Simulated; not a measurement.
# Cu2Al2O4, PBE +U: a self-consistent calculation at fixed positions

Program: an electronic-structure code (development build), plane waves with its own PAW datasets. The cell matches entry 9008313 of the Crystallography Open Database, at 1.004 times its volume per atom.

## Input

Lengths are in Å, energies in eV and positions fractional. Keys for the starting density, mixing and convergence are left out.

```yaml
crystal:
  lattice:
    - [2.86162842, 0.0, 0.0]
    - [-1.43081421, 2.47824231, 0.0]
    - [0.0, 0.0, 11.30733722]
  atoms:
    - { symbol: Cu, position: [0.33333, 0.66667, 0.25], spin: 1.0 }
    - { symbol: Cu, position: [0.66666, 0.33333, 0.75], spin: 1.0 }
    - { symbol: Al, position: [0.0, 0.0, 0.0] }
    - { symbol: Al, position: [0.0, 0.0, 0.5] }
    - { symbol: O, position: [0.33333, 0.66667, 0.0859] }
    - { symbol: O, position: [0.66666, 0.33333, 0.5859] }
    - { symbol: O, position: [0.33333, 0.66667, 0.4141] }
    - { symbol: O, position: [0.66667, 0.33334, 0.9141] }
kpoints:
  mp_grid: { grid: [7, 7, 2], shift: [0.0, 0.0, 0.0] }
magnetization:
  spin_polarized: true
scf:
  occupations: { method: methfessel_paxton, width: 0.0149 }
  lower_state_search: "off"
hamiltonian:
  pseudopotentials: { kind: paw }
  xc: pbe
  hubbard:
    projectors: all-electron-ortho-atomic
    sites: [{ species: Cu, l: d, u_eff: 1.03 }]
basis:
  ecutwfc: 420
```

## Result

- Free energy: -16601.2596 eV per cell, -2075.1574 eV per atom (its zero depends on the PAW datasets)
- Energy extrapolated to zero smearing: -16601.2596 eV per cell
- Valence electrons: 68
- k-points at the start of the run: 16
- Spin: collinear, with every site's spin moment under 0.01 μB

Electrons near each atom are the smooth valence density's integral over a sphere (radii in Å: Cu 1.40, Al 1.40, O 0.95). The spheres may overlap, only waves up to 11 Å⁻¹ are summed, and the values aren't ionic charges.

| Atom | Electrons |
|---|---|
| Cu 1 | 18.96 |
| Cu 2 | 18.96 |
| Al 3 | 3.82 |
| Al 4 | 3.82 |
| O 5 | 5.86 |
| O 6 | 5.86 |
| O 7 | 5.86 |
| O 8 | 5.86 |

Long-wave Fourier components of the smooth valence density, as its integral over the cell times exp(-iG·r), in electrons:

| h k l | d, Å | Re | Im |
|---|---|---|---|
| 0 0 2 | 5.654 | -20.7 | 0.00 |
| 0 0 4 | 2.827 | 19.6 | 0.00 |
| 1 0 0 | 2.478 | -20.7 | 0.00 |
| 0 1 0 | 2.478 | -20.7 | 0.00 |
| 1 -1 0 | 2.478 | -20.7 | 0.00 |
| 1 0 1 | 2.421 | -29.2 | 0.00 |
| 1 0 -1 | 2.421 | 29.2 | 0.00 |
| 1 -1 1 | 2.421 | 29.2 | 0.00 |
| 1 -1 -1 | 2.421 | -29.2 | 0.00 |
| 0 1 1 | 2.421 | 29.2 | 0.00 |
| 0 1 -1 | 2.421 | -29.2 | 0.00 |
| 0 1 2 | 2.270 | 9.13 | 0.00 |
| 0 1 -2 | 2.270 | 9.13 | 0.00 |
| 1 0 2 | 2.270 | 9.13 | 0.00 |

This state isn't known to be the ground state.
